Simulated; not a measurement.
# PIn, PBE: a self-consistent calculation at fixed positions

Program: an electronic-structure code (development build), plane waves with its own PAW datasets. The cell is a known structure type with other elements put in, at an estimated volume. It was generated, and needn't be a real material.

## Input

Lengths are in Å, energies in eV and positions fractional. Keys for the starting density, mixing and convergence are left out.

```yaml
crystal:
  lattice:
    - [0.0, 2.981513, 2.981513]
    - [2.981513, 0.0, 2.981513]
    - [2.981513, 2.981513, 0.0]
  atoms:
    - { symbol: P, position: [0.25, 0.25, 0.25] }
    - { symbol: In, position: [0.0, 0.0, 0.0] }
kpoints:
  mp_grid: { grid: [5, 5, 5], shift: [0.0, 0.0, 0.0] }
magnetization:
  spin_polarized: false
scf:
  occupations: { method: fermi_dirac, width: 0.0218 }
  lower_state_search: "off"
hamiltonian:
  pseudopotentials: { kind: paw }
  xc: pbe
basis:
  ecutwfc: 420
```

## Result

- Free energy: -6353.9734 eV per cell, -3176.9867 eV per atom (its zero depends on the PAW datasets)
- Energy extrapolated to zero smearing: -6353.9734 eV per cell
- Valence electrons: 18
- k-points at the start of the run: 10
- Spin: not polarised

Electrons near each atom are the smooth valence density's integral over a sphere (radii in Å: P 1.39, In 1.40). The spheres may overlap, only waves up to 11 Å⁻¹ are summed, and the values aren't ionic charges.

| Atom | Electrons |
|---|---|
| P 1 | 4.52 |
| In 2 | 11.52 |

Long-wave Fourier components of the smooth valence density, as its integral over the cell times exp(-iG·r), in electrons:

| h k l | d, Å | Re | Im |
|---|---|---|---|
| 1 1 1 | 3.443 | 8.40 | 2.37 |
| 0 0 1 | 3.443 | 8.40 | -2.37 |
| 0 1 0 | 3.443 | 8.40 | -2.37 |
| 1 0 0 | 3.443 | 8.40 | -2.37 |
| 0 1 1 | 2.982 | 5.74 | 0.00 |
| 1 0 1 | 2.982 | 5.74 | 0.00 |
| 1 1 0 | 2.982 | 5.74 | 0.00 |
| 1 1 2 | 2.108 | 5.57 | 0.00 |
| 1 2 1 | 2.108 | 5.57 | 0.00 |
| 1 -1 0 | 2.108 | 5.57 | 0.00 |
| 2 1 1 | 2.108 | 5.57 | 0.00 |
| 0 1 -1 | 2.108 | 5.57 | 0.00 |
| 1 0 -1 | 2.108 | 5.57 | 0.00 |
| 2 2 1 | 1.798 | 3.99 | 0.00 |

This state isn't known to be the ground state.
